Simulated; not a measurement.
# Pd3B, PBE with spin-orbit coupling: a self-consistent calculation at fixed positions

Program: an electronic-structure code (development build), plane waves with its own PAW datasets. The cell is a known structure type with other elements put in, then strained and with its atoms displaced. It was generated, and needn't be a real material.

## Input

Lengths are in Å, energies in eV and positions fractional. Keys for the starting density, mixing and convergence are left out.

```yaml
crystal:
  lattice:
    - [3.670051, -0.069454, 0.006605]
    - [-0.069454, 3.777055, -0.04641]
    - [0.006605, -0.04641, 3.647515]
  atoms:
    - { symbol: Pd, position: [0.999172, 0.491749, 0.519487], spin: 1, spin_axis: [0.00181, -0.01272, 0.99992] }
    - { symbol: Pd, position: [0.509358, 0.022375, 0.521548], spin: 1, spin_axis: [0.00181, -0.01272, 0.99992] }
    - { symbol: Pd, position: [0.504782, 0.484175, 0.003636], spin: 1, spin_axis: [0.00181, -0.01272, 0.99992] }
    - { symbol: B, position: [0.008479, 0.982155, 0.982469] }
kpoints:
  mp_grid: { grid: [5, 5, 5], shift: [0.0, 0.5, 0.5] }
magnetization:
  noncollinear: true
  spin_orbit: true
scf:
  occupations: { method: cold, width: 0.0931 }
hamiltonian:
  pseudopotentials: { kind: paw_fr }
  xc: pbe
basis:
  ecutwfc: 420
```

## Result

- Free energy: -21078.5870 eV per cell, -5269.6467 eV per atom (its zero depends on the PAW datasets)
- Energy extrapolated to zero smearing: -21078.5868 eV per cell
- Valence electrons: 57
- k-points at the start of the run: 125
- Spin: spinor wavefunctions, with every site's spin moment under 0.01 μB

Electrons near each atom are the smooth valence density's integral over a sphere (radii in Å: Pd 1.40, B 1.15). The spheres may overlap, only waves up to 11 Å⁻¹ are summed, and the values aren't ionic charges.

| Atom | Electrons |
|---|---|
| Pd 1 | 17.62 |
| Pd 2 | 17.61 |
| Pd 3 | 17.63 |
| B 4 | 2.31 |

Long-wave Fourier components of the smooth valence density, as its integral over the cell times exp(-iG·r), in electrons:

| h k l | d, Å | Re | Im |
|---|---|---|---|
| 0 1 0 | 3.774 | -11.9 | -3.74 |
| 1 0 0 | 3.668 | -11.6 | 1.16 |
| 0 0 1 | 3.647 | -11.4 | 3.30 |
| 1 -1 0 | 2.681 | -9.59 | -1.90 |
| 0 1 -1 | 2.656 | -9.55 | 0.59 |
| 0 1 1 | 2.591 | -8.91 | 1.49 |
| 1 0 1 | 2.590 | -9.39 | -0.18 |
| 1 1 0 | 2.583 | -9.06 | 2.20 |
| 1 0 -1 | 2.582 | -9.21 | -0.59 |
| 1 -1 1 | 2.181 | 25.3 | -3.14 |
| 1 -1 -1 | 2.140 | 24.6 | 1.37 |
| 1 1 -1 | 2.123 | 24.4 | 1.64 |
| 1 1 1 | 2.093 | 23.6 | -2.67 |
| 0 2 0 | 1.887 | 20.0 | 0.22 |

This state isn't known to be the ground state.
